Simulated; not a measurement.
# Zr2Ni4, PBEsol: a self-consistent calculation at fixed positions

Program: an electronic-structure code (development build), plane waves with its own PAW datasets. The cell is a known structure type with other elements put in, at an estimated volume. It was generated, and needn't be a real material.

## Input

Lengths are in Å, energies in eV and positions fractional. Keys for the starting density, mixing and convergence are left out.

```yaml
crystal:
  lattice:
    - [0.0, 3.378971, 3.378971]
    - [3.378971, 0.0, 3.378971]
    - [3.378971, 3.378971, 0.0]
  atoms:
    - { symbol: Zr, position: [0.0, 0.0, 0.0] }
    - { symbol: Zr, position: [0.25, 0.25, 0.25] }
    - { symbol: Ni, position: [0.625, 0.625, 0.625] }
    - { symbol: Ni, position: [0.125, 0.625, 0.625] }
    - { symbol: Ni, position: [0.625, 0.625, 0.125] }
    - { symbol: Ni, position: [0.625, 0.125, 0.625] }
kpoints:
  mp_grid: { grid: [5, 5, 5], shift: [0.0, 0.0, 0.0] }
magnetization:
  spin_polarized: false
scf:
  occupations: { method: fermi_dirac, width: 0.0377 }
  lower_state_search: "off"
hamiltonian:
  pseudopotentials: { kind: paw }
  xc: pbesol
basis:
  ecutwfc: 420
```

## Result

- Free energy: -31479.7527 eV per cell, -5246.6254 eV per atom (its zero depends on the PAW datasets)
- Energy extrapolated to zero smearing: -31479.7444 eV per cell
- Valence electrons: 96
- k-points at the start of the run: 10
- Spin: not polarised

Electrons near each atom are the smooth valence density's integral over a sphere (radii in Å: Zr 1.40, Ni 1.38). The spheres may overlap, only waves up to 11 Å⁻¹ are summed, and the values aren't ionic charges.

| Atom | Electrons |
|---|---|
| Zr 1 | 10.32 |
| Zr 2 | 10.32 |
| Ni 3 | 18.10 |
| Ni 4 | 18.10 |
| Ni 5 | 18.10 |
| Ni 6 | 18.10 |

Long-wave Fourier components of the smooth valence density, as its integral over the cell times exp(-iG·r), in electrons:

| h k l | d, Å | Re | Im |
|---|---|---|---|
| 0 0 1 | 3.902 | -13.7 | 13.7 |
| 0 1 0 | 3.902 | -13.7 | 13.7 |
| 1 0 0 | 3.902 | -13.7 | 13.7 |
| 1 1 1 | 3.902 | -13.7 | -13.7 |
| 0 1 -1 | 2.389 | 8.60 | 0.00 |
| 1 0 -1 | 2.389 | 8.60 | 0.00 |
| 1 1 2 | 2.389 | 8.60 | 0.00 |
| 1 2 1 | 2.389 | 8.60 | 0.00 |
| 1 -1 0 | 2.389 | 8.60 | 0.00 |
| 2 1 1 | 2.389 | 8.60 | 0.00 |
| 0 1 2 | 2.038 | 18.2 | 18.2 |
| 0 2 1 | 2.038 | 18.2 | 18.2 |
| 1 0 2 | 2.038 | 18.2 | 18.2 |
| 1 1 -1 | 2.038 | 18.2 | -18.2 |

This state isn't known to be the ground state.
